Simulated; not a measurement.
# Gd2Cr2O8, PBE: a self-consistent calculation at fixed positions

Program: an electronic-structure code (development build), plane waves with its own PAW datasets. The cell is disordered. It was generated, and needn't be a real material.

## Input

Lengths are in Å, energies in eV and positions fractional. Keys for the starting density, mixing and convergence are left out.

```yaml
crystal:
  lattice:
    - [5.014152, -0.59022, -0.165551]
    - [0.120372, 5.664328, -0.581668]
    - [0.00026, 0.958314, 5.958389]
  atoms:
    - { symbol: Gd, position: [0.149946, 0.805626, 0.057462] }
    - { symbol: Gd, position: [0.507481, 0.767806, 0.581243] }
    - { symbol: Cr, position: [0.31027, 0.314994, 0.210829] }
    - { symbol: Cr, position: [0.791957, 0.146383, 0.257533] }
    - { symbol: O, position: [0.89812, 0.348582, 0.927447] }
    - { symbol: O, position: [0.253639, 0.271646, 0.80167] }
    - { symbol: O, position: [0.589247, 0.48652, 0.945335] }
    - { symbol: O, position: [0.581344, 0.317917, 0.527068] }
    - { symbol: O, position: [0.730875, 0.542811, 0.223309] }
    - { symbol: O, position: [0.862914, 0.074928, 0.782798] }
    - { symbol: O, position: [0.120538, 0.170027, 0.534935] }
    - { symbol: O, position: [0.037741, 0.505895, 0.421517] }
kpoints:
  mp_grid: { grid: [4, 3, 3], shift: [0.5, 0.0, 0.0] }
magnetization:
  spin_polarized: false
scf:
  occupations: { method: fermi_dirac }
  lower_state_search: "off"
hamiltonian:
  pseudopotentials: { kind: paw }
  xc: pbe
basis:
  ecutwfc: 420
```

## Result

- Free energy: -29923.0005 eV per cell, -2493.5834 eV per atom (its zero depends on the PAW datasets)
- Energy extrapolated to zero smearing: -29922.0298 eV per cell
- Valence electrons: 112
- k-points at the start of the run: 18
- Spin: not polarised

Electrons near each atom are the smooth valence density's integral over a sphere (radii in Å: Gd 1.40, Cr 1.40, O 0.95). The spheres may overlap, only waves up to 11 Å⁻¹ are summed, and the values aren't ionic charges.

| Atom | Electrons |
|---|---|
| Gd 1 | 15.75 |
| Gd 2 | 15.65 |
| Cr 3 | 13.02 |
| Cr 4 | 12.95 |
| O 5 | 5.30 |
| O 6 | 5.28 |
| O 7 | 5.38 |
| O 8 | 5.37 |
| O 9 | 5.39 |
| O 10 | 5.34 |
| O 11 | 5.33 |
| O 12 | 5.38 |

Long-wave Fourier components of the smooth valence density, as the integral over the cell of the density times exp(-iG·r), in electrons:

| h k l | d, Å | Re | Im |
|---|---|---|---|
| 0 0 1 | 6.019 | 1.49 | -13.3 |
| 0 1 0 | 5.663 | -5.59 | -13.3 |
| 1 0 0 | 5.025 | -0.26 | -2.65 |
| 0 1 1 | 4.237 | -10.0 | 5.89 |
| 0 1 -1 | 4.020 | 6.46 | -3.80 |
| 1 0 -1 | 3.947 | 13.5 | 0.12 |
| 1 -1 0 | 3.937 | 3.01 | 7.73 |
| 1 0 1 | 3.773 | 13.3 | -11.7 |
| 1 1 0 | 3.603 | 13.2 | -6.80 |
| 1 -1 -1 | 3.410 | 7.98 | -22.3 |
| 1 -1 1 | 3.190 | -9.19 | -12.8 |
| 1 1 1 | 3.092 | 26.7 | 5.63 |
| 1 1 -1 | 3.090 | 0.26 | 10.5 |
| 0 0 2 | 3.009 | 0.77 | -10.1 |

This state isn't known to be the ground state. Spin polarisation was switched off, and a magnetic state may lie much lower.
